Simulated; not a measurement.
# Mg5I10Zn2Ge2Li4, r2SCAN: a self-consistent calculation at fixed positions

Program: an electronic-structure code (development build), plane waves with its own PAW datasets. The cell is a stack of two films. It was generated, and needn't be a real material.

## Input

Lengths are in Å, energies in eV and positions fractional. Keys for the starting density, mixing and convergence are left out.

```yaml
crystal:
  lattice:
    - [4.138649, 0.047602, 0.056168]
    - [2.110549, 3.681588, 0.022499]
    - [0.539033, -0.061894, 40.276663]
  atoms:
    - { symbol: Mg, position: [0.926846, 0.364286, 0.086462] }
    - { symbol: Mg, position: [0.898405, 0.393624, 0.240246] }
    - { symbol: Mg, position: [0.928158, 0.372, 0.401307] }
    - { symbol: Mg, position: [0.884474, 0.353861, 0.566597] }
    - { symbol: Mg, position: [0.885562, 0.446496, 0.735603] }
    - { symbol: I, position: [0.554105, 0.120662, 0.044127] }
    - { symbol: I, position: [0.553186, 0.09255, 0.203191] }
    - { symbol: I, position: [0.614515, 0.069048, 0.368909] }
    - { symbol: I, position: [0.551136, 0.111477, 0.528692] }
    - { symbol: I, position: [0.568261, 0.032565, 0.691299] }
    - { symbol: I, position: [0.244677, 0.736719, 0.116314] }
    - { symbol: I, position: [0.233836, 0.725227, 0.280692] }
    - { symbol: I, position: [0.214381, 0.770797, 0.444226] }
    - { symbol: I, position: [0.140287, 0.824254, 0.611253] }
    - { symbol: I, position: [0.186971, 0.781139, 0.770243] }
    - { symbol: Zn, position: [0.134645, 0.07072, 0.831899] }
    - { symbol: Zn, position: [0.51468, 0.305973, 0.919629] }
    - { symbol: Ge, position: [0.079978, 0.028227, 0.895095] }
    - { symbol: Ge, position: [0.474629, 0.35308, 0.984894] }
    - { symbol: Li, position: [0.437793, 0.358866, 0.856781] }
    - { symbol: Li, position: [0.801687, 0.664728, 0.946145] }
    - { symbol: Li, position: [0.772429, 0.692478, 0.870853] }
    - { symbol: Li, position: [0.134428, 0.034484, 0.964852] }
kpoints:
  mp_grid: { grid: [5, 5, 1], shift: [0.5, 0.0, 0.5] }
magnetization:
  spin_polarized: false
scf:
  occupations: { method: gaussian, width: 0.0974 }
  lower_state_search: "off"
hamiltonian:
  pseudopotentials: { kind: paw }
  xc: r2scan
basis:
  ecutwfc: 500
```

## Result

- Free energy: -101003.9773 eV per cell, -4391.4773 eV per atom (its zero depends on the PAW datasets)
- Energy extrapolated to zero smearing: -101003.9664 eV per cell
- Valence electrons: 284
- k-points at the start of the run: 13
- Spin: not polarised

Electrons near each atom are the smooth valence density's integral over a sphere (radii in Å: Mg 1.40, I 1.40, Zn 1.40, Ge 1.40, Li 1.40). The spheres may overlap, only waves up to 11 Å⁻¹ are summed, and the values aren't ionic charges.

| Atom | Electrons |
|---|---|
| Mg 1 | 9.02 |
| Mg 2 | 8.86 |
| Mg 3 | 8.92 |
| Mg 4 | 8.88 |
| Mg 5 | 8.87 |
| I 6 | 15.24 |
| I 7 | 15.19 |
| I 8 | 15.24 |
| I 9 | 15.20 |
| I 10 | 15.15 |
| I 11 | 15.25 |
| I 12 | 15.16 |
| I 13 | 15.16 |
| I 14 | 15.16 |
| I 15 | 15.22 |
| Zn 16 | 11.21 |
| Zn 17 | 11.51 |
| Ge 18 | 13.16 |
| Ge 19 | 12.98 |
| Li 20 | 2.90 |
| Li 21 | 2.81 |
| Li 22 | 2.94 |
| Li 23 | 2.98 |

Long-wave Fourier components of the smooth valence density, as its integral over the cell times exp(-iG·r), in electrons:

| h k l | d, Å | Re | Im |
|---|---|---|---|
| 0 0 1 | 40.266 | 11.5 | 4.87 |
| 0 0 2 | 20.133 | 4.45 | 5.07 |
| 0 0 3 | 13.422 | 0.99 | -0.10 |
| 0 0 4 | 10.066 | 0.11 | 0.68 |
| 0 0 5 | 8.053 | 1.10 | -0.90 |
| 0 0 6 | 6.711 | -51.9 | -22.5 |
| 0 0 7 | 5.752 | 2.65 | 16.8 |
| 0 0 8 | 5.033 | 9.60 | 1.05 |
| 0 0 9 | 4.474 | 9.12 | 3.86 |
| 0 0 10 | 4.027 | 17.0 | -0.40 |
| 0 0 11 | 3.660 | 19.2 | -1.76 |
| 0 1 0 | 3.657 | 36.3 | -18.4 |
| 0 1 -1 | 3.643 | -7.24 | -35.0 |
| 0 1 1 | 3.641 | -7.70 | -8.84 |

This state isn't known to be the ground state.
